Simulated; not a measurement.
# Ni8Sc4, PBEsol +U: a self-consistent calculation at fixed positions

Program: an electronic-structure code (development build), plane waves with its own PAW datasets. The cell is a known structure type with other elements put in, then strained and with its atoms displaced. It was generated, and needn't be a real material.

## Input

Lengths are in Å, energies in eV and positions fractional. Keys for the starting density, mixing and convergence are left out.

```yaml
crystal:
  lattice:
    - [4.951394, 0.037224, 0.061585]
    - [-2.44346, 4.324916, -0.001601]
    - [0.100387, 0.054946, 8.415188]
  atoms:
    - { symbol: Ni, position: [0.002523, 0.99942, 0.981766] }
    - { symbol: Ni, position: [0.032601, 0.036793, 0.499021] }
    - { symbol: Sc, position: [0.310417, 0.670536, 0.066969] }
    - { symbol: Sc, position: [0.680626, 0.342392, 0.578345] }
    - { symbol: Sc, position: [0.323277, 0.674561, 0.436175] }
    - { symbol: Sc, position: [0.666295, 0.29651, 0.945839] }
    - { symbol: Ni, position: [0.854368, 0.656051, 0.234281] }
    - { symbol: Ni, position: [0.161541, 0.835332, 0.758815] }
    - { symbol: Ni, position: [0.369789, 0.211802, 0.233731] }
    - { symbol: Ni, position: [0.173058, 0.379644, 0.751438] }
    - { symbol: Ni, position: [0.864059, 0.19359, 0.257345] }
    - { symbol: Ni, position: [0.680645, 0.839869, 0.759348] }
kpoints:
  mp_grid: { grid: [4, 4, 2], shift: [0.0, 0.0, 0.0] }
magnetization:
  spin_polarized: false
scf:
  occupations: { method: fermi_dirac }
  lower_state_search: "off"
hamiltonian:
  pseudopotentials: { kind: paw }
  xc: pbesol
  hubbard:
    projectors: all-electron-ortho-atomic
    sites: [{ species: Ni, l: d, u_eff: 1.46 }]
basis:
  ecutwfc: 420
```

## Result

- Free energy: -54883.9372 eV per cell, -4573.6614 eV per atom (its zero depends on the PAW datasets)
- Energy extrapolated to zero smearing: -54883.7788 eV per cell
- Valence electrons: 188
- k-points at the start of the run: 20
- Spin: not polarised

Electrons near each atom are the smooth valence density's integral over a sphere (radii in Å: Ni 1.38, Sc 1.40). The spheres may overlap, only waves up to 11 Å⁻¹ are summed, and the values aren't ionic charges.

| Atom | Electrons |
|---|---|
| Ni 1 | 17.77 |
| Ni 2 | 17.61 |
| Sc 3 | 9.55 |
| Sc 4 | 9.44 |
| Sc 5 | 9.45 |
| Sc 6 | 9.58 |
| Ni 7 | 17.71 |
| Ni 8 | 17.82 |
| Ni 9 | 17.71 |
| Ni 10 | 17.76 |
| Ni 11 | 17.73 |
| Ni 12 | 17.77 |

Eigenvalues of the Hubbard occupation matrices (for one spin):

- Ni 1 3d: 0.87 0.88 0.89 0.90 0.92
- Ni 2 3d: 0.88 0.88 0.89 0.91 0.91
- Ni 7 3d: 0.86 0.88 0.90 0.90 0.92
- Ni 8 3d: 0.86 0.87 0.89 0.91 0.91
- Ni 9 3d: 0.87 0.88 0.89 0.90 0.91
- Ni 10 3d: 0.87 0.88 0.89 0.90 0.91
- Ni 11 3d: 0.86 0.87 0.90 0.91 0.91
- Ni 12 3d: 0.87 0.87 0.89 0.91 0.92

Long-wave Fourier components of the smooth valence density, as the integral over the cell of the density times exp(-iG·r), in electrons:

| h k l | d, Å | Re | Im |
|---|---|---|---|
| 0 0 1 | 8.413 | 5.25 | 2.08 |
| 0 1 0 | 4.343 | 21.9 | -4.72 |
| 1 0 0 | 4.328 | 34.9 | -4.06 |
| 1 -1 0 | 4.274 | 22.9 | 0.22 |
| 0 0 2 | 4.206 | -40.1 | 0.89 |
| 1 0 1 | 3.893 | 13.4 | 3.41 |
| 0 1 1 | 3.880 | -19.1 | 10.1 |
| 0 1 -1 | 3.839 | 22.7 | -2.23 |
| 1 -1 1 | 3.833 | -17.8 | -2.46 |
| 1 0 -1 | 3.806 | -14.4 | 1.19 |
| 1 -1 -1 | 3.788 | 17.8 | -4.91 |
| 1 0 2 | 3.059 | 3.82 | 1.35 |
| 0 1 2 | 3.041 | 12.4 | 5.69 |
| 1 -1 2 | 3.020 | -1.02 | 0.64 |

This state isn't known to be the ground state. Spin polarisation was switched off, and a magnetic state may lie much lower.
